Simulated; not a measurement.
# S8B4Ba2Tl, a composed functional: a self-consistent calculation at fixed positions

Program: an electronic-structure code (development build), plane waves with its own PAW datasets. The cell is a crystal's, with a point defect. It was generated, and needn't be a real material.

## Input

Lengths are in Å, energies in eV and positions fractional. Keys for the starting density, mixing and convergence are left out.

```yaml
crystal:
  lattice:
    - [6.834541, -0.000387, 0.00384]
    - [3.417728, -8.05296, -0.000657]
    - [2.215121, -0.001974, -5.780855]
  atoms:
    - { symbol: S, position: [0.276567, 0.031958, 0.738234] }
    - { symbol: S, position: [0.298687, 0.981842, 0.258307] }
    - { symbol: B, position: [0.852998, 0.735569, 0.652217] }
    - { symbol: B, position: [0.595748, 0.266122, 0.132612] }
    - { symbol: B, position: [0.464333, 0.048608, 0.921699] }
    - { symbol: B, position: [0.497932, 0.948531, 0.431779] }
    - { symbol: S, position: [0.417242, 0.252761, 0.97619] }
    - { symbol: S, position: [0.678669, 0.752986, 0.455881] }
    - { symbol: Ba, position: [0.901287, 0.317017, 0.547356] }
    - { symbol: Ba, position: [0.227283, 0.678468, 0.005603] }
    - { symbol: S, position: [0.677547, 0.100045, 0.308166] }
    - { symbol: S, position: [0.797589, 0.88569, 0.829399] }
    - { symbol: S, position: [0.130642, 0.579602, 0.57874] }
    - { symbol: S, position: [0.717837, 0.441317, 0.062396] }
    - { symbol: Tl, position: [0.388609, 0.744215, 0.479845] }
kpoints:
  mp_grid: { grid: [3, 3, 3], shift: [0.0, 0.0, 0.0] }
magnetization:
  spin_polarized: false
scf:
  occupations: { method: fermi_dirac, width: 0.0511 }
  lower_state_search: "off"
hamiltonian:
  pseudopotentials: { kind: paw }
  xc: { exchange: r2scan, correlation: pbe }
basis:
  ecutwfc: 500
```

## Result

- Free energy: -31262.3082 eV per cell, -2084.1539 eV per atom (its zero depends on the PAW datasets)
- Energy extrapolated to zero smearing: -31262.2853 eV per cell
- Valence electrons: 93
- k-points at the start of the run: 14
- Spin: not polarised

Electrons near each atom are the smooth valence density's integral over a sphere (radii in Å: S 1.32, B 1.15, Ba 1.40, Tl 1.40). The spheres may overlap, only waves up to 11 Å⁻¹ are summed, and the values aren't ionic charges.

| Atom | Electrons |
|---|---|
| S 1 | 5.53 |
| S 2 | 5.69 |
| B 3 | 3.49 |
| B 4 | 3.27 |
| B 5 | 3.05 |
| B 6 | 3.60 |
| S 7 | 5.81 |
| S 8 | 6.47 |
| Ba 9 | 7.31 |
| Ba 10 | 7.36 |
| S 11 | 5.68 |
| S 12 | 5.72 |
| S 13 | 5.62 |
| S 14 | 5.39 |
| Tl 15 | 12.22 |

Long-wave Fourier components of the smooth valence density, as its integral over the cell times exp(-iG·r), in electrons:

| h k l | d, Å | Re | Im |
|---|---|---|---|
| 0 1 0 | 8.053 | 6.30 | 12.2 |
| 1 0 0 | 5.934 | -13.5 | -4.38 |
| 1 1 0 | 5.934 | 0.43 | -5.61 |
| 0 0 1 | 5.782 | -9.75 | 0.47 |
| 1 1 1 | 5.068 | 0.03 | 10.0 |
| 1 0 1 | 5.066 | 0.19 | 8.52 |
| 0 1 1 | 4.698 | -3.83 | -13.4 |
| 0 1 -1 | 4.695 | 2.12 | -10.9 |
| 1 -1 0 | 4.109 | -18.5 | 0.25 |
| 1 2 0 | 4.108 | -8.23 | 0.69 |
| 0 2 0 | 4.026 | -10.0 | -1.57 |
| 1 2 1 | 3.786 | -5.24 | -2.44 |
| 1 -1 1 | 3.784 | 7.35 | -10.9 |
| 1 0 -1 | 3.589 | -3.16 | -8.19 |

This state isn't known to be the ground state.
